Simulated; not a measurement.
# PbAuDy, PBE: a self-consistent calculation at fixed positions

Program: an electronic-structure code (development build), plane waves with its own PAW datasets. The cell is a crystal's, with a point defect. It was generated, and needn't be a real material.

## Input

Lengths are in Å, energies in eV and positions fractional. Keys for the starting density, mixing and convergence are left out.

```yaml
crystal:
  lattice:
    - [0.015779, 3.486584, 3.529713]
    - [3.423633, 0.065683, 3.47981]
    - [3.436004, 3.449051, 0.053312]
  atoms:
    - { symbol: Pb, position: [0.949325, 0.035154, 0.010062] }
    - { symbol: Au, position: [0.562991, 0.493689, 0.480857] }
    - { symbol: Dy, position: [0.25391, 0.232738, 0.244513] }
kpoints:
  mp_grid: { grid: [5, 5, 5], shift: [0.5, 0.0, 0.0] }
magnetization:
  spin_polarized: false
scf:
  occupations: { method: fermi_dirac }
  lower_state_search: "off"
hamiltonian:
  pseudopotentials: { kind: paw }
  xc: pbe
basis:
  ecutwfc: 420
```

## Result

- Free energy: -35657.8472 eV per cell, -11885.9491 eV per atom (its zero depends on the PAW datasets)
- Energy extrapolated to zero smearing: -35657.4644 eV per cell
- Valence electrons: 53
- k-points at the start of the run: 63
- Spin: not polarised

Electrons near each atom are the smooth valence density's integral over a sphere (radii in Å: Pb 1.40, Au 1.40, Dy 1.40). The spheres may overlap, only waves up to 11 Å⁻¹ are summed, and the values aren't ionic charges.

| Atom | Electrons |
|---|---|
| Pb 1 | 12.16 |
| Au 2 | 17.84 |
| Dy 3 | 18.05 |

Long-wave Fourier components of the smooth valence density, as the integral over the cell of the density times exp(-iG·r), in electrons:

| h k l | d, Å | Re | Im |
|---|---|---|---|
| 1 1 1 | 4.029 | -6.16 | 18.6 |
| 1 0 0 | 4.004 | -4.54 | -6.40 |
| 0 0 1 | 3.948 | -4.15 | -17.2 |
| 0 1 0 | 3.928 | -3.34 | -17.4 |
| 1 1 0 | 3.477 | 6.96 | -4.94 |
| 1 0 1 | 3.434 | 6.92 | -1.55 |
| 0 1 1 | 3.422 | 7.29 | -2.28 |
| 2 1 1 | 2.480 | 24.1 | -2.61 |
| 1 2 1 | 2.440 | 25.4 | -0.49 |
| 1 0 -1 | 2.438 | 24.2 | -3.12 |
| 1 1 2 | 2.434 | 25.7 | 0.39 |
| 1 -1 0 | 2.414 | 23.8 | -2.39 |
| 0 1 -1 | 2.408 | 25.5 | -0.86 |
| 2 2 1 | 2.111 | 0.11 | -4.16 |

This state isn't known to be the ground state. Spin polarisation was switched off, and a magnetic state may lie much lower.
